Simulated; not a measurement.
# C2Cl2O4Os2, a composed functional: a self-consistent calculation at fixed positions

Program: an electronic-structure code (development build), plane waves with its own PAW datasets. The cell is a known structure type with other elements put in, then strained and with its atoms displaced. It was generated, and needn't be a real material.

## Input

Lengths are in Å, energies in eV and positions fractional. Keys for the starting density, mixing and convergence are left out.

```yaml
crystal:
  lattice:
    - [2.890961, 2.813864, -0.043192]
    - [2.697448, -2.618053, -0.041286]
    - [0.941513, 0.031361, -8.760389]
  atoms:
    - { symbol: C, position: [0.609167, 0.397351, 0.500936] }
    - { symbol: C, position: [0.380278, 0.623534, 0.494653] }
    - { symbol: Cl, position: [0.252656, 0.283677, 0.887694] }
    - { symbol: Cl, position: [0.741345, 0.712997, 0.119552] }
    - { symbol: O, position: [0.806351, 0.302997, 0.618524] }
    - { symbol: O, position: [0.6509, 0.183181, 0.392805] }
    - { symbol: O, position: [0.208332, 0.656324, 0.393593] }
    - { symbol: O, position: [0.322133, 0.812209, 0.608422] }
    - { symbol: Os, position: [0.779257, 0.788303, 0.776188] }
    - { symbol: Os, position: [0.222841, 0.227066, 0.222989] }
kpoints:
  mp_grid: { grid: [5, 5, 2], shift: [0.5, 0.5, 0.5] }
magnetization:
  spin_polarized: false
scf:
  occupations: { method: fermi_dirac }
  lower_state_search: "off"
hamiltonian:
  pseudopotentials: { kind: paw }
  xc: { exchange: r2scan, correlation: pbe }
basis:
  ecutwfc: 500
```

## Result

- Free energy: -27720.5676 eV per cell, -2772.0568 eV per atom (its zero depends on the PAW datasets)
- Energy extrapolated to zero smearing: -27720.4425 eV per cell
- Valence electrons: 78
- k-points at the start of the run: 25
- Spin: not polarised

Electrons near each atom are the smooth valence density's integral over a sphere (radii in Å: C 1.06, Cl 1.28, O 0.95, Os 1.40). The spheres may overlap, only waves up to 11 Å⁻¹ are summed, and the values aren't ionic charges.

| Atom | Electrons |
|---|---|
| C 1 | 5.60 |
| C 2 | 6.50 |
| Cl 3 | 6.16 |
| Cl 4 | 6.16 |
| O 5 | 5.80 |
| O 6 | 5.91 |
| O 7 | 6.13 |
| O 8 | 5.94 |
| Os 9 | 14.10 |
| Os 10 | 14.13 |

Long-wave Fourier components of the smooth valence density, as its integral over the cell times exp(-iG·r), in electrons:

| h k l | d, Å | Re | Im |
|---|---|---|---|
| 0 0 1 | 8.745 | -10.7 | 0.07 |
| 0 0 2 | 4.373 | -11.7 | -0.19 |
| 1 0 0 | 4.017 | -2.62 | -0.81 |
| 1 0 1 | 3.778 | -9.88 | 1.70 |
| 0 1 0 | 3.745 | -2.32 | -0.44 |
| 0 1 1 | 3.551 | -11.2 | 1.35 |
| 1 0 -1 | 3.535 | 21.0 | -0.48 |
| 0 1 -1 | 3.344 | 17.2 | -1.92 |
| 1 0 2 | 3.097 | -4.83 | -2.09 |
| 0 1 2 | 2.969 | -5.56 | -0.05 |
| 0 0 3 | 2.915 | -7.93 | -0.56 |
| 1 0 -2 | 2.837 | -8.22 | -0.12 |
| 1 1 0 | 2.768 | -6.61 | 1.59 |
| 1 1 1 | 2.737 | -17.9 | 0.49 |

This state isn't known to be the ground state.
